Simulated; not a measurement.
# CdSnNa2S4Yb4Si12, r2SCAN: a self-consistent calculation at fixed positions

Program: an electronic-structure code (development build), plane waves with its own PAW datasets. The cell is a stack of two films. It was generated, and needn't be a real material.

## Input

Lengths are in Å, energies in eV and positions fractional. Keys for the starting density, mixing and convergence are left out.

```yaml
crystal:
  lattice:
    - [6.880237, -0.036152, 0.009684]
    - [3.386186, 5.807265, -0.041542]
    - [0.017637, -0.095727, 12.449766]
  atoms:
    - { symbol: Cd, position: [0.987535, 0.468008, 0.091564] }
    - { symbol: Sn, position: [0.681577, 0.11787, 0.210836] }
    - { symbol: Na, position: [0.291857, 0.800564, 0.017364] }
    - { symbol: Na, position: [0.341109, 0.774432, 0.32577] }
    - { symbol: S, position: [0.666386, 0.351301, 0.366292] }
    - { symbol: S, position: [0.305261, 0.123498, 0.170709] }
    - { symbol: S, position: [0.981346, 0.697916, 0.240369] }
    - { symbol: S, position: [0.701466, 0.339967, 0.093401] }
    - { symbol: Yb, position: [0.581418, 0.803398, 0.796025] }
    - { symbol: Yb, position: [0.350049, 0.252475, 0.618569] }
    - { symbol: Yb, position: [0.802084, 0.388648, 0.567122] }
    - { symbol: Yb, position: [0.120705, 0.69435, 0.837641] }
    - { symbol: Si, position: [0.712309, 0.131311, 0.936093] }
    - { symbol: Si, position: [0.098574, 0.094662, 0.917555] }
    - { symbol: Si, position: [0.352207, 0.706836, 0.575405] }
    - { symbol: Si, position: [0.957685, 0.704859, 0.596274] }
    - { symbol: Si, position: [0.820415, 0.98875, 0.460697] }
    - { symbol: Si, position: [0.161112, 0.989121, 0.46974] }
    - { symbol: Si, position: [0.945826, 0.416996, 0.789559] }
    - { symbol: Si, position: [0.591268, 0.425424, 0.798479] }
    - { symbol: Si, position: [0.817071, 0.039658, 0.711309] }
    - { symbol: Si, position: [0.356884, 0.269565, 0.885041] }
    - { symbol: Si, position: [0.109122, 0.059288, 0.709238] }
    - { symbol: Si, position: [0.569757, 0.894395, 0.520055] }
kpoints:
  mp_grid: { grid: [3, 3, 2], shift: [0.5, 0.5, 0.5] }
magnetization:
  spin_polarized: false
scf:
  occupations: { method: fermi_dirac }
  lower_state_search: "off"
hamiltonian:
  pseudopotentials: { kind: paw }
  xc: r2scan
basis:
  ecutwfc: 500
```

## Result

- Free energy: -83796.6460 eV per cell, -3491.5269 eV per atom (its zero depends on the PAW datasets)
- Energy extrapolated to zero smearing: -83796.4205 eV per cell
- Valence electrons: 220
- k-points at the start of the run: 9
- Spin: not polarised

Electrons near each atom are the smooth valence density's integral over a sphere (radii in Å: Cd 1.40, Sn 1.40, Na 1.40, S 1.32, Yb 1.40, Si 1.40). The spheres may overlap, only waves up to 11 Å⁻¹ are summed, and the values aren't ionic charges.

| Atom | Electrons |
|---|---|
| Cd 1 | 18.79 |
| Sn 2 | 12.40 |
| Na 3 | 8.55 |
| Na 4 | 8.50 |
| S 5 | 5.40 |
| S 6 | 5.27 |
| S 7 | 5.25 |
| S 8 | 5.62 |
| Yb 9 | 22.27 |
| Yb 10 | 22.24 |
| Yb 11 | 22.25 |
| Yb 12 | 22.34 |
| Si 13 | 3.49 |
| Si 14 | 3.48 |
| Si 15 | 3.53 |
| Si 16 | 3.49 |
| Si 17 | 3.55 |
| Si 18 | 3.68 |
| Si 19 | 3.71 |
| Si 20 | 3.64 |
| Si 21 | 3.83 |
| Si 22 | 3.56 |
| Si 23 | 3.90 |
| Si 24 | 3.67 |

Long-wave Fourier components of the smooth valence density, as its integral over the cell times exp(-iG·r), in electrons:

| h k l | d, Å | Re | Im |
|---|---|---|---|
| 0 0 1 | 12.449 | 1.00 | 39.9 |
| 0 0 2 | 6.224 | -13.4 | -23.4 |
| 1 0 0 | 5.962 | 1.76 | 2.86 |
| 1 1 0 | 5.886 | -8.67 | -4.59 |
| 0 1 0 | 5.824 | -14.6 | -0.90 |
| 1 0 1 | 5.399 | 27.8 | -20.7 |
| 1 0 -1 | 5.355 | 6.63 | -3.65 |
| 1 1 -1 | 5.333 | -7.65 | 23.5 |
| 1 1 1 | 5.310 | -4.72 | -3.24 |
| 0 1 -1 | 5.308 | 15.0 | 32.6 |
| 0 1 1 | 5.244 | -17.5 | 24.4 |
| 1 0 2 | 4.328 | 26.7 | -7.65 |
| 1 1 -2 | 4.289 | 17.9 | -49.9 |
| 0 1 -2 | 4.286 | 41.1 | -43.1 |

This state isn't known to be the ground state.
